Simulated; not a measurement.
# Rb2Fe2F8, a composed functional: a self-consistent calculation at fixed positions

Program: an electronic-structure code (development build), plane waves with its own PAW datasets. The cell is a known structure type with other elements put in, at an estimated volume. It was generated, and needn't be a real material.

## Input

Lengths are in Å, energies in eV and positions fractional. Keys for the starting density, mixing and convergence are left out.

```yaml
crystal:
  lattice:
    - [5.01320294, 0.0, 0.0]
    - [0.0, 5.01320294, 0.0]
    - [0.0, 0.0, 6.14594294]
  atoms:
    - { symbol: Rb, position: [0.0, 0.5, 0.5] }
    - { symbol: Rb, position: [0.5, 0.0, 0.5] }
    - { symbol: Fe, position: [0.0, 0.0, 0.0] }
    - { symbol: Fe, position: [0.5, 0.5, 0.0] }
    - { symbol: F, position: [0.237, 0.737, 0.0] }
    - { symbol: F, position: [0.263, 0.237, 0.0] }
    - { symbol: F, position: [0.763, 0.263, 0.0] }
    - { symbol: F, position: [0.737, 0.763, 0.0] }
    - { symbol: F, position: [0.0, 0.0, 0.273] }
    - { symbol: F, position: [0.5, 0.5, 0.727] }
    - { symbol: F, position: [0.0, 0.0, 0.727] }
    - { symbol: F, position: [0.5, 0.5, 0.273] }
kpoints:
  mp_grid: { grid: [4, 4, 3], shift: [0.5, 0.5, 0.5] }
magnetization:
  spin_polarized: false
scf:
  occupations: { method: methfessel_paxton, width: 0.026 }
  lower_state_search: "off"
hamiltonian:
  pseudopotentials: { kind: paw }
  xc:
    exchange: { pbe: { weight: 1.0, kappa: 0.782, mu: 0.2621 } }
    correlation: { pbe: { weight: 1.0, beta: 0.0466 } }
basis:
  ecutwfc: 420
```

## Result

- Free energy: -22103.8751 eV per cell, -1841.9896 eV per atom (its zero depends on the PAW datasets)
- Energy extrapolated to zero smearing: -22103.8743 eV per cell
- Valence electrons: 106
- k-points at the start of the run: 6
- Spin: not polarised

Electrons near each atom are the smooth valence density's integral over a sphere (radii in Å: Rb 1.40, Fe 1.40, F 0.96). The spheres may overlap, only waves up to 11 Å⁻¹ are summed, and the values aren't ionic charges.

| Atom | Electrons |
|---|---|
| Rb 1 | 7.47 |
| Rb 2 | 7.47 |
| Fe 3 | 19.10 |
| Fe 4 | 19.10 |
| F 5 | 6.85 |
| F 6 | 6.85 |
| F 7 | 6.85 |
| F 8 | 6.85 |
| F 9 | 6.83 |
| F 10 | 6.83 |
| F 11 | 6.83 |
| F 12 | 6.83 |

Long-wave Fourier components of the smooth valence density, as its integral over the cell times exp(-iG·r), in electrons:

| h k l | d, Å | Re | Im |
|---|---|---|---|
| 0 0 1 | 6.146 | 37.1 | 0.00 |
| 1 1 0 | 3.545 | 37.9 | 0.00 |
| 1 -1 0 | 3.545 | 37.9 | 0.00 |
| 0 0 2 | 3.073 | 32.1 | 0.00 |
| 1 1 1 | 3.071 | 28.0 | 0.00 |
| 1 1 -1 | 3.071 | 28.0 | 0.00 |
| 1 -1 1 | 3.071 | 28.0 | 0.00 |
| 1 -1 -1 | 3.071 | 28.0 | 0.00 |
| 0 2 0 | 2.507 | 26.9 | 0.00 |
| 2 0 0 | 2.507 | 26.9 | 0.00 |
| 1 1 2 | 2.322 | -4.32 | 0.00 |
| 1 1 -2 | 2.322 | -4.32 | 0.00 |
| 1 -1 2 | 2.322 | -4.32 | 0.00 |
| 1 -1 -2 | 2.322 | -4.32 | 0.00 |

This state isn't known to be the ground state.
